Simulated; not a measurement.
# MgRh6As4, PBEsol: a self-consistent calculation at fixed positions

Program: an electronic-structure code (development build), plane waves with its own PAW datasets. The cell is disordered. It was generated, and needn't be a real material.

## Input

Lengths are in Å, energies in eV and positions fractional. Keys for the starting density, mixing and convergence are left out.

```yaml
crystal:
  lattice:
    - [6.285712, 0.460983, 0.292033]
    - [-0.268603, 5.219118, -1.112982]
    - [0.094718, 0.014456, 5.614513]
  atoms:
    - { symbol: Mg, position: [0.474267, 0.388491, 0.454834] }
    - { symbol: Rh, position: [0.483769, 0.996042, 0.774169] }
    - { symbol: Rh, position: [0.867029, 0.764703, 0.746311] }
    - { symbol: Rh, position: [0.165375, 0.738428, 0.047763] }
    - { symbol: Rh, position: [0.804995, 0.097692, 0.479122] }
    - { symbol: Rh, position: [0.549063, 0.533574, 0.928517] }
    - { symbol: Rh, position: [0.124983, 0.228193, 0.99903] }
    - { symbol: As, position: [0.082053, 0.426821, 0.451389] }
    - { symbol: As, position: [0.73092, 0.187724, 0.082149] }
    - { symbol: As, position: [0.78632, 0.619932, 0.29352] }
    - { symbol: As, position: [0.173666, 0.960311, 0.523925] }
kpoints:
  mp_grid: { grid: [3, 4, 4], shift: [0.0, 0.0, 0.0] }
magnetization:
  spin_polarized: false
scf:
  occupations: { method: gaussian, width: 0.0456 }
  lower_state_search: "off"
hamiltonian:
  pseudopotentials: { kind: paw }
  xc: pbesol
basis:
  ecutwfc: 420
```

## Result

- Free energy: -59194.5920 eV per cell, -5381.3265 eV per atom (its zero depends on the PAW datasets)
- Energy extrapolated to zero smearing: -59194.5855 eV per cell
- Valence electrons: 172
- k-points at the start of the run: 26
- Spin: not polarised

Electrons near each atom are the smooth valence density's integral over a sphere (radii in Å: Mg 1.40, Rh 1.40, As 1.40). The spheres may overlap, only waves up to 11 Å⁻¹ are summed, and the values aren't ionic charges.

| Atom | Electrons |
|---|---|
| Mg 1 | 9.21 |
| Rh 2 | 16.29 |
| Rh 3 | 16.40 |
| Rh 4 | 16.10 |
| Rh 5 | 16.47 |
| Rh 6 | 16.24 |
| Rh 7 | 16.21 |
| As 8 | 14.34 |
| As 9 | 14.44 |
| As 10 | 14.33 |
| As 11 | 14.18 |

Long-wave Fourier components of the smooth valence density, as its integral over the cell times exp(-iG·r), in electrons:

| h k l | d, Å | Re | Im |
|---|---|---|---|
| 1 0 0 | 6.295 | 14.6 | 11.2 |
| 0 0 1 | 5.482 | 3.38 | 5.98 |
| 0 1 0 | 5.226 | 4.25 | -1.65 |
| 1 0 1 | 4.279 | -7.41 | -19.4 |
| 0 1 -1 | 4.249 | 4.24 | -15.7 |
| 1 1 0 | 4.072 | 4.86 | 3.13 |
| 1 0 -1 | 4.003 | -16.1 | 8.96 |
| 1 -1 0 | 3.972 | 3.11 | -8.14 |
| 1 -1 1 | 3.574 | 1.89 | 7.41 |
| 1 1 -1 | 3.472 | 11.4 | 5.06 |
| 0 1 1 | 3.442 | -18.8 | 22.5 |
| 2 0 0 | 3.147 | -8.13 | -19.8 |
| 1 1 1 | 3.098 | 6.93 | -18.1 |
| 1 -1 -1 | 2.948 | -6.03 | -5.37 |

This state isn't known to be the ground state.
